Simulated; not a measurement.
# S2O8Cr2, r2SCAN: a self-consistent calculation at fixed positions

Program: an electronic-structure code (development build), plane waves with its own PAW datasets. The cell is a known structure type with other elements put in, at an estimated volume. It was generated, and needn't be a real material.

## Input

Lengths are in Å, energies in eV and positions fractional. Keys for the starting density, mixing and convergence are left out.

```yaml
crystal:
  lattice:
    - [8.72148202, 0.0, 0.0]
    - [0.0, 6.73978488, 0.0]
    - [-0.5326239, 0.0, 4.74842932]
  atoms:
    - { symbol: S, position: [0.32, 0.25, 0.98] }
    - { symbol: S, position: [0.68, 0.75, 0.02] }
    - { symbol: O, position: [0.38, 0.25, 0.71] }
    - { symbol: O, position: [0.62, 0.75, 0.29] }
    - { symbol: Cr, position: [0.0, 0.0, 0.0] }
    - { symbol: Cr, position: [0.0, 0.5, 0.0] }
    - { symbol: O, position: [0.15, 0.25, 0.92] }
    - { symbol: O, position: [0.85, 0.75, 0.08] }
    - { symbol: O, position: [0.38, 0.07, 0.12] }
    - { symbol: O, position: [0.62, 0.57, 0.88] }
    - { symbol: O, position: [0.62, 0.93, 0.88] }
    - { symbol: O, position: [0.38, 0.43, 0.12] }
kpoints:
  mp_grid: { grid: [2, 3, 4], shift: [0.5, 0.5, 0.0] }
magnetization:
  spin_polarized: false
scf:
  occupations: { method: fermi_dirac }
  lower_state_search: "off"
hamiltonian:
  pseudopotentials: { kind: paw }
  xc: r2scan
basis:
  ecutwfc: 500
```

## Result

- Free energy: -13104.7070 eV per cell, -1092.0589 eV per atom (its zero depends on the PAW datasets)
- Energy extrapolated to zero smearing: -13104.4469 eV per cell
- Valence electrons: 88
- k-points at the start of the run: 8
- Spin: not polarised

Electrons near each atom are the smooth valence density's integral over a sphere (radii in Å: S 1.32, O 0.95, Cr 1.40). The spheres may overlap, only waves up to 11 Å⁻¹ are summed, and the values aren't ionic charges.

| Atom | Electrons |
|---|---|
| S 1 | 10.57 |
| S 2 | 10.57 |
| O 3 | 5.89 |
| O 4 | 5.89 |
| Cr 5 | 12.64 |
| Cr 6 | 12.64 |
| O 7 | 5.98 |
| O 8 | 5.98 |
| O 9 | 5.87 |
| O 10 | 5.87 |
| O 11 | 5.87 |
| O 12 | 5.87 |

Long-wave Fourier components of the smooth valence density, as its integral over the cell times exp(-iG·r), in electrons:

| h k l | d, Å | Re | Im |
|---|---|---|---|
| 1 0 0 | 8.667 | 2.35 | 0.00 |
| 1 1 0 | 5.321 | -30.5 | 0.00 |
| 1 -1 0 | 5.321 | 30.5 | 0.00 |
| 0 0 1 | 4.748 | 52.9 | 0.00 |
| 1 0 -1 | 4.375 | 13.5 | 0.00 |
| 2 0 0 | 4.334 | 16.4 | 0.00 |
| 1 0 1 | 3.982 | 17.0 | 0.00 |
| 0 1 1 | 3.882 | 9.51 | 0.00 |
| 0 1 -1 | 3.882 | -9.51 | 0.00 |
| 1 1 -1 | 3.670 | -14.4 | 0.00 |
| 1 -1 -1 | 3.670 | 14.4 | 0.00 |
| 2 1 0 | 3.645 | 13.3 | 0.00 |
| 2 -1 0 | 3.645 | -13.3 | 0.00 |
| 1 1 1 | 3.428 | -14.4 | 0.00 |

This state isn't known to be the ground state.
